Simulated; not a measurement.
# KAs, PBE: a self-consistent calculation at fixed positions

Program: an electronic-structure code (development build), plane waves with its own PAW datasets. The cell is a known structure type with other elements put in, at an estimated volume. It was generated, and needn't be a real material.

## Input

Lengths are in Å, energies in eV and positions fractional. Keys for the starting density, mixing and convergence are left out.

```yaml
crystal:
  lattice:
    - [0.0, 3.156812, 3.156812]
    - [3.156812, 0.0, 3.156812]
    - [3.156812, 3.156812, 0.0]
  atoms:
    - { symbol: K, position: [0.5, 0.5, 0.5] }
    - { symbol: As, position: [0.0, 0.0, 0.0] }
kpoints:
  mp_grid: { grid: [5, 5, 5], shift: [0.0, 0.0, 0.0] }
magnetization:
  spin_polarized: false
scf:
  occupations: { method: fermi_dirac }
  lower_state_search: "off"
hamiltonian:
  pseudopotentials: { kind: paw }
  xc: pbe
basis:
  ecutwfc: 420
```

## Result

- Free energy: -6392.8065 eV per cell, -3196.4033 eV per atom (its zero depends on the PAW datasets)
- Energy extrapolated to zero smearing: -6392.7311 eV per cell
- Valence electrons: 24
- k-points at the start of the run: 10
- Spin: not polarised

Electrons near each atom are the smooth valence density's integral over a sphere (radii in Å: K 1.40, As 1.40). The spheres may overlap, only waves up to 11 Å⁻¹ are summed, and the values aren't ionic charges.

| Atom | Electrons |
|---|---|
| K 1 | 7.94 |
| As 2 | 13.72 |

Long-wave Fourier components of the smooth valence density, as its integral over the cell times exp(-iG·r), in electrons:

| h k l | d, Å | Re | Im |
|---|---|---|---|
| 0 1 0 | 3.645 | 5.34 | 0.00 |
| 1 0 0 | 3.645 | 5.34 | 0.00 |
| 1 1 1 | 3.645 | 5.34 | 0.00 |
| 0 0 1 | 3.645 | 5.34 | 0.00 |
| 0 1 1 | 3.157 | 15.6 | 0.00 |
| 1 0 1 | 3.157 | 15.6 | 0.00 |
| 1 1 0 | 3.157 | 15.6 | 0.00 |
| 1 1 2 | 2.232 | 11.5 | 0.00 |
| 1 2 1 | 2.232 | 11.5 | 0.00 |
| 1 -1 0 | 2.232 | 11.5 | 0.00 |
| 2 1 1 | 2.232 | 11.5 | 0.00 |
| 0 1 -1 | 2.232 | 11.5 | 0.00 |
| 1 0 -1 | 2.232 | 11.5 | 0.00 |
| 0 2 1 | 1.904 | 4.10 | 0.00 |

This state isn't known to be the ground state.
